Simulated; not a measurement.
# Ge2I6C2, a composed functional: a self-consistent calculation at fixed positions

Program: an electronic-structure code (development build), plane waves with its own PAW datasets. The cell is a known structure type with other elements put in, at an estimated volume. It was generated, and needn't be a real material.

## Input

Lengths are in Å, energies in eV and positions fractional. Keys for the starting density, mixing and convergence are left out.

```yaml
crystal:
  lattice:
    - [0.0, 7.139886, 0.0]
    - [7.139886, 0.0, 0.0]
    - [3.569943, 3.569943, -5.353588]
  atoms:
    - { symbol: Ge, position: [0.75, 0.25, 0.5] }
    - { symbol: Ge, position: [0.25, 0.75, 0.5] }
    - { symbol: I, position: [0.7, 0.2, 0.0] }
    - { symbol: I, position: [0.2, 0.3, 0.0] }
    - { symbol: I, position: [0.3, 0.8, 0.0] }
    - { symbol: I, position: [0.8, 0.7, 0.0] }
    - { symbol: C, position: [0.0, 0.0, 0.0] }
    - { symbol: C, position: [0.5, 0.5, 0.0] }
    - { symbol: I, position: [0.25, 0.25, 0.5] }
    - { symbol: I, position: [0.75, 0.75, 0.5] }
kpoints:
  mp_grid: { grid: [3, 3, 4], shift: [0.5, 0.5, 0.0] }
magnetization:
  spin_polarized: false
scf:
  occupations: { method: gaussian, width: 0.1917 }
  lower_state_search: "off"
hamiltonian:
  pseudopotentials: { kind: paw }
  xc: { exchange: r2scan, correlation: pbe }
basis:
  ecutwfc: 500
```

## Result

- Free energy: -54260.8824 eV per cell, -5426.0882 eV per atom (its zero depends on the PAW datasets)
- Energy extrapolated to zero smearing: -54260.8147 eV per cell
- Valence electrons: 138
- k-points at the start of the run: 14
- Spin: not polarised

Electrons near each atom are the smooth valence density's integral over a sphere (radii in Å: Ge 1.40, I 1.40, C 1.06). The spheres may overlap, only waves up to 11 Å⁻¹ are summed, and the values aren't ionic charges.

| Atom | Electrons |
|---|---|
| Ge 1 | 12.16 |
| Ge 2 | 12.16 |
| I 3 | 15.02 |
| I 4 | 15.02 |
| I 5 | 15.02 |
| I 6 | 15.02 |
| C 7 | 3.22 |
| C 8 | 3.22 |
| I 9 | 15.00 |
| I 10 | 15.00 |

Long-wave Fourier components of the smooth valence density, as its integral over the cell times exp(-iG·r), in electrons:

| h k l | d, Å | Re | Im |
|---|---|---|---|
| 0 0 1 | 5.354 | 10.9 | 0.00 |
| 1 1 1 | 5.049 | 5.26 | 0.00 |
| 1 -1 0 | 5.049 | 5.26 | 0.00 |
| 1 1 0 | 3.673 | -1.80 | 0.00 |
| 1 1 2 | 3.673 | -1.80 | 0.00 |
| 1 -1 1 | 3.673 | -1.80 | 0.00 |
| 1 -1 -1 | 3.673 | -1.80 | 0.00 |
| 0 2 1 | 3.570 | 11.6 | 0.00 |
| 2 0 1 | 3.570 | 11.6 | 0.00 |
| 1 2 1 | 3.060 | 22.9 | 0.00 |
| 1 2 2 | 3.060 | 22.9 | 0.00 |
| 1 -2 0 | 3.060 | -22.9 | 0.00 |
| 1 -2 -1 | 3.060 | -22.9 | 0.00 |
| 2 1 1 | 3.060 | -22.9 | 0.00 |

This state isn't known to be the ground state.
